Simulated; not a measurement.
# F4Pd2, r2SCAN with spin-orbit coupling: a self-consistent calculation at fixed positions

Program: an electronic-structure code (development build), plane waves with its own PAW datasets. The cell is a known structure type with other elements put in, then strained and with its atoms displaced. It was generated, and needn't be a real material.

## Input

Lengths are in Å, energies in eV and positions fractional. Keys for the starting density, mixing and convergence are left out.

```yaml
crystal:
  lattice:
    - [4.815058, 0.030828, -0.017642]
    - [0.030828, 4.766954, 0.087737]
    - [-0.0117, 0.058186, 3.105967]
  atoms:
    - { symbol: F, position: [0.329242, 0.248198, 0.987457] }
    - { symbol: F, position: [0.21167, 0.784126, 0.568269] }
    - { symbol: F, position: [0.696354, 0.681006, 0.012345] }
    - { symbol: F, position: [0.841694, 0.161937, 0.542882] }
    - { symbol: Pd, position: [0.985077, 0.008784, 0.953259], spin: 1, spin_axis: [0.99997, 0.0064, -0.00366] }
    - { symbol: Pd, position: [0.525802, 0.441997, 0.510643], spin: 1, spin_axis: [0.99997, 0.0064, -0.00366] }
kpoints:
  mp_grid: { grid: [4, 4, 6], shift: [0.5, 0.0, 0.5] }
magnetization:
  noncollinear: true
  spin_orbit: true
scf:
  occupations: { method: methfessel_paxton, width: 0.0148 }
hamiltonian:
  pseudopotentials: { kind: paw_fr }
  xc: r2scan
basis:
  ecutwfc: 500
```

## Result

- Free energy: -17187.9772 eV per cell, -2864.6629 eV per atom (its zero depends on the PAW datasets)
- Energy extrapolated to zero smearing: -17187.9772 eV per cell
- Valence electrons: 64
- k-points at the start of the run: 96
- Spin: spinor wavefunctions
- Total spin moment of the cell: about (0.0, 0.0, 0.0) μB

Electrons near each atom are the smooth valence density's integral over a sphere (radii in Å: F 0.96, Pd 1.40). The spheres may overlap, only waves up to 11 Å⁻¹ are summed, and the values aren't ionic charges. The spin moments are the program's own, under a smooth weight round each atom that overlaps its neighbours', so an atom can show some of a neighbour's spin and they needn't add up to the total.

| Atom | Electrons | Spin moment (x, y, z), μB |
|---|---|---|
| F 1 | 6.81 | 0.10, 0.00, 0.00 |
| F 2 | 6.75 | -0.12, 0.00, 0.00 |
| F 3 | 6.76 | 0.10, 0.00, 0.00 |
| F 4 | 7.16 | -0.23, 0.00, 0.00 |
| Pd 5 | 18.58 | -1.07, -0.01, 0.00 |
| Pd 6 | 17.39 | 1.12, 0.01, -0.01 |

Long-wave Fourier components of the smooth valence density, as the integral over the cell of the density times exp(-iG·r), in electrons:

| h k l | d, Å | Re | Im |
|---|---|---|---|
| 1 0 0 | 4.815 | -0.10 | 3.28 |
| 0 1 0 | 4.764 | 2.98 | -5.75 |
| 1 1 0 | 3.409 | 27.1 | 1.70 |
| 1 -1 0 | 3.365 | 26.2 | -5.16 |
| 0 0 1 | 3.104 | 0.20 | 8.00 |
| 0 1 1 | 2.646 | 14.3 | 6.02 |
| 1 0 -1 | 2.618 | 11.0 | -3.48 |
| 1 0 1 | 2.600 | 13.4 | 3.41 |
| 0 1 -1 | 2.558 | 13.4 | -1.30 |
| 2 0 0 | 2.407 | 5.90 | 1.92 |
| 0 2 0 | 2.382 | 2.17 | -0.72 |
| 1 1 1 | 2.320 | -16.8 | 3.75 |
| 1 -1 -1 | 2.318 | 15.2 | 0.24 |
| 1 1 -1 | 2.272 | -15.2 | -8.69 |

This state isn't known to be the ground state.
